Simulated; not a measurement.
# Au4I4, PBE: a self-consistent calculation at fixed positions

Program: an electronic-structure code (development build), plane waves with its own PAW datasets. The cell is strained, with displaced atoms. It was generated, and needn't be a real material.

## Input

Lengths are in Å, energies in eV and positions fractional. Keys for the starting density, mixing and convergence are left out.

```yaml
crystal:
  lattice:
    - [4.437266, 0.073113, 0.06618]
    - [0.073113, 4.399571, -0.039678]
    - [0.208886, -0.125238, 13.59469]
  atoms:
    - { symbol: Au, position: [0.00351, 0.975509, 0.0087] }
    - { symbol: Au, position: [0.47226, 0.989917, 0.501959] }
    - { symbol: Au, position: [0.474634, 0.504898, 0.00187] }
    - { symbol: Au, position: [0.023765, 0.491967, 0.505827] }
    - { symbol: I, position: [0.258467, 0.244532, 0.150538] }
    - { symbol: I, position: [0.211515, 0.245831, 0.659383] }
    - { symbol: I, position: [0.738294, 0.751407, 0.344417] }
    - { symbol: I, position: [0.748084, 0.732359, 0.844137] }
kpoints:
  mp_grid: { grid: [4, 4, 2], shift: [0.0, 0.0, 0.5] }
magnetization:
  spin_polarized: false
scf:
  occupations: { method: fermi_dirac }
  lower_state_search: "off"
hamiltonian:
  pseudopotentials: { kind: paw }
  xc: pbe
basis:
  ecutwfc: 420
```

## Result

- Free energy: -82649.0822 eV per cell, -10331.1353 eV per atom (its zero depends on the PAW datasets)
- Energy extrapolated to zero smearing: -82649.0821 eV per cell
- Valence electrons: 144
- k-points at the start of the run: 16
- Spin: not polarised

Electrons near each atom are the smooth valence density's integral over a sphere (radii in Å: Au 1.40, I 1.40). The spheres may overlap, only waves up to 11 Å⁻¹ are summed, and the values aren't ionic charges.

| Atom | Electrons |
|---|---|
| Au 1 | 17.79 |
| Au 2 | 17.82 |
| Au 3 | 17.84 |
| Au 4 | 17.79 |
| I 5 | 15.17 |
| I 6 | 15.15 |
| I 7 | 15.08 |
| I 8 | 15.08 |

Long-wave Fourier components of the smooth valence density, as its integral over the cell times exp(-iG·r), in electrons:

| h k l | d, Å | Re | Im |
|---|---|---|---|
| 0 0 1 | 13.588 | 0.71 | 0.21 |
| 0 0 2 | 6.794 | 46.0 | -3.98 |
| 0 0 3 | 4.529 | 0.38 | -3.00 |
| 1 0 0 | 4.434 | 1.55 | -7.15 |
| 0 1 0 | 4.397 | -0.71 | 2.87 |
| 1 0 1 | 4.254 | -1.36 | 4.79 |
| 0 1 -1 | 4.207 | -1.55 | 4.18 |
| 1 0 -1 | 4.177 | -1.60 | -2.15 |
| 0 1 1 | 4.160 | -0.35 | -0.44 |
| 1 0 2 | 3.767 | -44.6 | -12.2 |
| 0 1 -2 | 3.724 | 43.6 | 4.73 |
| 1 0 -2 | 3.662 | 42.8 | -2.52 |
| 0 1 2 | 3.660 | -43.1 | 0.21 |
| 0 0 4 | 3.397 | 18.9 | -6.41 |

This state isn't known to be the ground state.
